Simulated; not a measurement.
# SO4Zn, a composed functional: a self-consistent calculation at fixed positions

Program: an electronic-structure code (development build), plane waves with its own PAW datasets. The cell is strained, with displaced atoms. It was generated, and needn't be a real material.

## Input

Lengths are in Å, energies in eV and positions fractional. Keys for the starting density, mixing and convergence are left out.

```yaml
crystal:
  lattice:
    - [0.070699, 3.617562, 3.704608]
    - [3.642357, -0.034064, 3.80937]
    - [3.581227, 3.661195, 0.027066]
  atoms:
    - { symbol: S, position: [0.970869, 0.034862, 0.983957] }
    - { symbol: O, position: [0.876772, 0.852208, 0.909996] }
    - { symbol: O, position: [0.882914, 0.892188, 0.336571] }
    - { symbol: O, position: [0.375601, 0.857745, 0.870482] }
    - { symbol: O, position: [0.884182, 0.343099, 0.877181] }
    - { symbol: Zn, position: [0.747743, 0.751851, 0.750432] }
kpoints:
  mp_grid: { grid: [4, 4, 4], shift: [0.5, 0.0, 0.5] }
magnetization:
  spin_polarized: false
scf:
  occupations: { method: cold, width: 0.0208 }
  lower_state_search: "off"
hamiltonian:
  pseudopotentials: { kind: paw }
  xc: { exchange: { rpbe: 0.65, pbe: 0.35 }, correlation: lyp }
basis:
  ecutwfc: 420
```

## Result

- Free energy: -6498.1855 eV per cell, -1083.0309 eV per atom (its zero depends on the PAW datasets)
- Energy extrapolated to zero smearing: -6498.1855 eV per cell
- Valence electrons: 42
- k-points at the start of the run: 32
- Spin: not polarised

Electrons near each atom are the smooth valence density's integral over a sphere (radii in Å: S 1.32, O 0.95, Zn 1.40). The spheres may overlap, only waves up to 11 Å⁻¹ are summed, and the values aren't ionic charges.

| Atom | Electrons |
|---|---|
| S 1 | 9.82 |
| O 2 | 6.04 |
| O 3 | 6.04 |
| O 4 | 6.00 |
| O 5 | 6.25 |
| Zn 6 | 14.57 |

Long-wave Fourier components of the smooth valence density, as its integral over the cell times exp(-iG·r), in electrons:

| h k l | d, Å | Re | Im |
|---|---|---|---|
| 0 1 0 | 4.298 | 11.3 | 16.3 |
| 1 1 1 | 4.247 | 12.4 | -15.2 |
| 0 0 1 | 4.204 | 12.5 | 15.7 |
| 1 0 0 | 4.139 | 10.9 | 17.0 |
| 1 1 0 | 3.741 | -4.81 | -0.13 |
| 1 0 1 | 3.656 | -3.71 | 0.51 |
| 0 1 1 | 3.575 | -4.94 | -0.03 |
| 0 1 -1 | 2.643 | 9.43 | 1.68 |
| 1 2 1 | 2.632 | 9.48 | -1.10 |
| 2 1 1 | 2.587 | 9.30 | 0.82 |
| 1 1 2 | 2.560 | 9.54 | 1.28 |
| 1 -1 0 | 2.552 | 9.12 | 2.01 |
| 1 0 -1 | 2.539 | 9.22 | 2.20 |
| 1 2 0 | 2.277 | -4.11 | -2.94 |

This state isn't known to be the ground state.
